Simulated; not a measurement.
# Ba4Ge2Ga2N2, PBE: a self-consistent calculation at fixed positions

Program: an electronic-structure code (development build), plane waves with its own PAW datasets. The cell is strained, with displaced atoms. It was generated, and needn't be a real material.

## Input

Lengths are in Å, energies in eV and positions fractional. Keys for the starting density, mixing and convergence are left out.

```yaml
crystal:
  lattice:
    - [7.029553, 0.085582, -0.070404]
    - [0.049704, 4.212549, -0.020506]
    - [-3.006756, -0.078493, 8.512878]
  atoms:
    - { symbol: Ba, position: [0.794144, 0.24481, 0.036934] }
    - { symbol: Ba, position: [0.19416, 0.742093, 0.960377] }
    - { symbol: Ba, position: [0.808459, 0.238482, 0.619136] }
    - { symbol: Ba, position: [0.183764, 0.750613, 0.384815] }
    - { symbol: Ge, position: [0.344794, 0.264071, 0.707435] }
    - { symbol: Ge, position: [0.659359, 0.765047, 0.297152] }
    - { symbol: Ga, position: [0.465737, 0.261409, 0.247203] }
    - { symbol: Ga, position: [0.543173, 0.748835, 0.751791] }
    - { symbol: "N", position: [0.1801, 0.24529, 0.172283] }
    - { symbol: "N", position: [0.818819, 0.742159, 0.823522] }
kpoints:
  mp_grid: { grid: [3, 4, 2], shift: [0.0, 0.5, 0.0] }
magnetization:
  spin_polarized: false
scf:
  occupations: { method: fermi_dirac, width: 0.0128 }
  lower_state_search: "off"
hamiltonian:
  pseudopotentials: { kind: paw }
  xc: pbe
basis:
  ecutwfc: 420
```

## Result

- Free energy: -40727.8372 eV per cell, -4072.7837 eV per atom (its zero depends on the PAW datasets)
- Energy extrapolated to zero smearing: -40727.8372 eV per cell
- Valence electrons: 104
- k-points at the start of the run: 12
- Spin: not polarised

Electrons near each atom are the smooth valence density's integral over a sphere (radii in Å: Ba 1.40, Ge 1.40, Ga 1.40, N 1.02). The spheres may overlap, only waves up to 11 Å⁻¹ are summed, and the values aren't ionic charges.

| Atom | Electrons |
|---|---|
| Ba 1 | 7.43 |
| Ba 2 | 7.46 |
| Ba 3 | 7.41 |
| Ba 4 | 7.39 |
| Ge 5 | 13.01 |
| Ge 6 | 13.02 |
| Ga 7 | 12.45 |
| Ga 8 | 12.59 |
| N 9 | 4.77 |
| N 10 | 4.84 |

Long-wave Fourier components of the smooth valence density, as its integral over the cell times exp(-iG·r), in electrons:

| h k l | d, Å | Re | Im |
|---|---|---|---|
| 0 0 1 | 8.482 | 1.35 | 0.46 |
| 1 0 0 | 6.604 | -22.6 | 1.15 |
| 1 0 -1 | 6.375 | 4.46 | -0.07 |
| 1 0 1 | 4.515 | 7.16 | -0.44 |
| 1 0 -2 | 4.300 | 34.3 | -1.02 |
| 0 0 2 | 4.241 | -34.6 | 0.43 |
| 0 1 0 | 4.212 | -0.54 | 0.03 |
| 0 1 -1 | 3.787 | 1.79 | 0.87 |
| 0 1 1 | 3.758 | -2.71 | -2.01 |
| 1 1 0 | 3.582 | -11.9 | 2.99 |
| 1 1 -1 | 3.556 | -2.82 | -0.21 |
| 1 -1 0 | 3.520 | 13.6 | 1.28 |
| 2 0 -1 | 3.510 | 16.0 | 0.26 |
| 1 -1 -1 | 3.473 | 2.52 | -1.35 |

This state isn't known to be the ground state.
